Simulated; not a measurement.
# Ti2CaS2, a composed functional: a self-consistent calculation at fixed positions

Program: an electronic-structure code (development build), plane waves with its own PAW datasets. The cell is a known structure type with other elements put in, at an estimated volume. It was generated, and needn't be a real material.

## Input

Lengths are in Å, energies in eV and positions fractional. Keys for the starting density, mixing and convergence are left out.

```yaml
crystal:
  lattice:
    - [1.99305062, 3.45206446, 0.0]
    - [-1.99305062, 3.45206446, 0.0]
    - [0.0, 0.0, 6.59932372]
  atoms:
    - { symbol: Ti, position: [0.3333, 0.3334, 0.37649], spin: 1.0 }
    - { symbol: Ti, position: [0.6667, 0.6666, 0.62351], spin: 1.0 }
    - { symbol: Ca, position: [0.0, 0.0, 0.0] }
    - { symbol: S, position: [0.3333, 0.3334, 0.7463] }
    - { symbol: S, position: [0.6667, 0.6666, 0.2537] }
kpoints:
  mp_grid: { grid: [5, 5, 3], shift: [0, 0, 0] }
magnetization:
  spin_polarized: true
scf:
  occupations: { method: methfessel_paxton, width: 0.0495 }
hamiltonian:
  pseudopotentials: { kind: paw }
  xc:
    exchange: hjs_pbesol
    correlation: pbesol
    exx: { coeff: 0.188, omega: 0.219 }
basis:
  ecutwfc: 420
```

## Result

- Free energy: -8542.3098 eV per cell, -1708.4620 eV per atom (its zero depends on the PAW datasets)
- Energy extrapolated to zero smearing: -8542.3101 eV per cell
- Valence electrons: 46
- k-points at the start of the run: 24
- Spin: collinear
- Total spin moment of the cell: about -0.4 μB

Electrons near each atom are the smooth valence density's integral over a sphere (radii in Å: Ti 1.40, Ca 1.40, S 1.32). The spheres may overlap, only waves up to 11 Å⁻¹ are summed, and the values aren't ionic charges. The spin moments are the program's own, from other spheres that don't overlap.

| Atom | Electrons | Spin moment, μB |
|---|---|---|
| Ti 1 | 11.15 | -0.59 |
| Ti 2 | 11.16 | 0.42 |
| Ca 3 | 8.57 | -0.03 |
| S 4 | 5.61 | 0.00 |
| S 5 | 5.61 | 0.00 |

Long-wave Fourier components of the smooth valence density, as its integral over the cell times exp(-iG·r), in electrons:

| h k l | d, Å | Re | Im |
|---|---|---|---|
| 0 0 1 | 6.599 | -6.89 | 0.00 |
| 0 1 0 | 3.452 | -5.10 | 0.00 |
| 1 1 0 | 3.452 | -5.08 | 0.00 |
| 1 0 0 | 3.452 | -5.08 | 0.00 |
| 0 0 2 | 3.300 | 0.44 | -0.01 |
| 0 1 1 | 3.059 | 6.78 | 0.00 |
| 0 1 -1 | 3.059 | 15.4 | -0.02 |
| 1 0 1 | 3.059 | 6.77 | 0.00 |
| 1 0 -1 | 3.059 | 15.4 | -0.02 |
| 1 1 1 | 3.059 | 15.4 | 0.02 |
| 1 1 -1 | 3.059 | 6.77 | 0.00 |
| 0 1 2 | 2.385 | 16.1 | 0.00 |
| 0 1 -2 | 2.385 | -4.17 | 0.00 |
| 1 0 2 | 2.385 | 16.1 | 0.00 |

This state isn't known to be the ground state.
